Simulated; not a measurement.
# Yb2Sb2, PBE: a self-consistent calculation at fixed positions

Program: an electronic-structure code (development build), plane waves with its own PAW datasets. The cell is strained, with displaced atoms. It was generated, and needn't be a real material.

## Input

Lengths are in Å, energies in eV and positions fractional. Keys for the starting density, mixing and convergence are left out.

```yaml
crystal:
  lattice:
    - [-6.112545, 3.102605, 3.035103]
    - [3.029633, -0.03074, 3.012564]
    - [2.974164, 2.913659, 0.024729]
  atoms:
    - { symbol: Yb, position: [0.005868, 0.021494, 0.976378] }
    - { symbol: Yb, position: [0.494698, 0.47549, 0.497063] }
    - { symbol: Sb, position: [0.23614, 0.764702, 0.732823] }
    - { symbol: Sb, position: [0.762128, 0.252011, 0.272896] }
kpoints:
  mp_grid: { grid: [3, 5, 5], shift: [0.5, 0.5, 0.5] }
magnetization:
  spin_polarized: false
scf:
  occupations: { method: fermi_dirac }
  lower_state_search: "off"
hamiltonian:
  pseudopotentials: { kind: paw }
  xc: pbe
basis:
  ecutwfc: 420
```

## Result

- Free energy: -40562.0237 eV per cell, -10140.5059 eV per atom (its zero depends on the PAW datasets)
- Energy extrapolated to zero smearing: -40561.8836 eV per cell
- Valence electrons: 78
- k-points at the start of the run: 38
- Spin: not polarised

Electrons near each atom are the smooth valence density's integral over a sphere (radii in Å: Yb 1.40, Sb 1.40). The spheres may overlap, only waves up to 11 Å⁻¹ are summed, and the values aren't ionic charges.

| Atom | Electrons |
|---|---|
| Yb 1 | 22.14 |
| Yb 2 | 22.04 |
| Sb 3 | 13.36 |
| Sb 4 | 13.30 |

Long-wave Fourier components of the smooth valence density, as its integral over the cell times exp(-iG·r), in electrons:

| h k l | d, Å | Re | Im |
|---|---|---|---|
| 1 0 0 | 7.056 | 2.21 | -1.54 |
| 0 1 0 | 3.626 | 0.90 | -5.28 |
| 1 -1 -1 | 3.612 | 0.26 | 1.62 |
| 0 0 1 | 3.539 | -2.74 | 2.39 |
| 2 0 0 | 3.528 | 15.7 | -0.35 |
| 1 -1 0 | 3.491 | 15.5 | -1.56 |
| 0 1 1 | 3.444 | 15.3 | 4.68 |
| 1 0 -1 | 3.405 | 15.2 | -3.45 |
| 2 -1 -1 | 3.028 | 50.6 | -1.71 |
| 1 1 0 | 3.012 | 50.1 | -0.60 |
| 1 0 1 | 2.967 | 49.6 | 2.44 |
| 2 -1 0 | 2.793 | -3.35 | 2.14 |
| 1 1 1 | 2.750 | -2.43 | -3.36 |
| 2 0 -1 | 2.744 | -0.97 | -4.19 |

This state isn't known to be the ground state.
